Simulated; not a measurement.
# Ba2Zn2P2F2, LDA: a self-consistent calculation at fixed positions

Program: an electronic-structure code (development build), plane waves with its own PAW datasets. The cell is strained, with displaced atoms. It was generated, and needn't be a real material.

## Input

Lengths are in Å, energies in eV and positions fractional. Keys for the starting density, mixing and convergence are left out.

```yaml
crystal:
  lattice:
    - [4.24928, 0.04909, -0.0693]
    - [0.04909, 4.299692, 0.005379]
    - [-0.157687, 0.01224, 9.655966]
  atoms:
    - { symbol: Ba, position: [0.25909, 0.269094, 0.331754] }
    - { symbol: Ba, position: [0.785047, 0.736172, 0.674805] }
    - { symbol: Zn, position: [0.298941, 0.761385, 0.006575] }
    - { symbol: Zn, position: [0.776735, 0.209232, 0.002402] }
    - { symbol: P, position: [0.734658, 0.780599, 0.152985] }
    - { symbol: P, position: [0.256739, 0.311176, 0.850465] }
    - { symbol: F, position: [0.249793, 0.76958, 0.522317] }
    - { symbol: F, position: [0.757619, 0.221557, 0.499225] }
kpoints:
  mp_grid: { grid: [4, 4, 2], shift: [0.5, 0.0, 0.0] }
magnetization:
  spin_polarized: false
scf:
  occupations: { method: fermi_dirac }
  lower_state_search: "off"
hamiltonian:
  pseudopotentials: { kind: paw }
  xc: lda
basis:
  ecutwfc: 420
```

## Result

- Free energy: -21100.0049 eV per cell, -2637.5006 eV per atom (its zero depends on the PAW datasets)
- Energy extrapolated to zero smearing: -21100.0036 eV per cell
- Valence electrons: 68
- k-points at the start of the run: 16
- Spin: not polarised

Electrons near each atom are the smooth valence density's integral over a sphere (radii in Å: Ba 1.40, Zn 1.40, P 1.39, F 0.96). The spheres may overlap, only waves up to 11 Å⁻¹ are summed, and the values aren't ionic charges.

| Atom | Electrons |
|---|---|
| Ba 1 | 7.32 |
| Ba 2 | 7.35 |
| Zn 3 | 11.31 |
| Zn 4 | 11.24 |
| P 5 | 4.46 |
| P 6 | 4.40 |
| F 7 | 6.67 |
| F 8 | 6.66 |

Long-wave Fourier components of the smooth valence density, as its integral over the cell times exp(-iG·r), in electrons:

| h k l | d, Å | Re | Im |
|---|---|---|---|
| 0 0 1 | 9.652 | 6.29 | 0.42 |
| 0 0 2 | 4.826 | 23.9 | -2.58 |
| 0 1 0 | 4.299 | 3.37 | 0.56 |
| 1 0 0 | 4.247 | -0.55 | 0.21 |
| 1 0 -1 | 3.935 | 1.33 | -1.05 |
| 0 1 1 | 3.932 | -3.69 | -0.69 |
| 0 1 -1 | 3.922 | 6.49 | 1.69 |
| 1 0 1 | 3.841 | -5.57 | 1.88 |
| 1 0 -2 | 3.241 | -9.54 | 0.79 |
| 0 0 3 | 3.217 | 10.1 | 0.44 |
| 0 1 2 | 3.215 | 17.3 | -1.90 |
| 0 1 -2 | 3.205 | -7.16 | 1.22 |
| 1 0 2 | 3.138 | 6.60 | -0.32 |
| 1 1 0 | 3.057 | 16.8 | -0.26 |

This state isn't known to be the ground state.
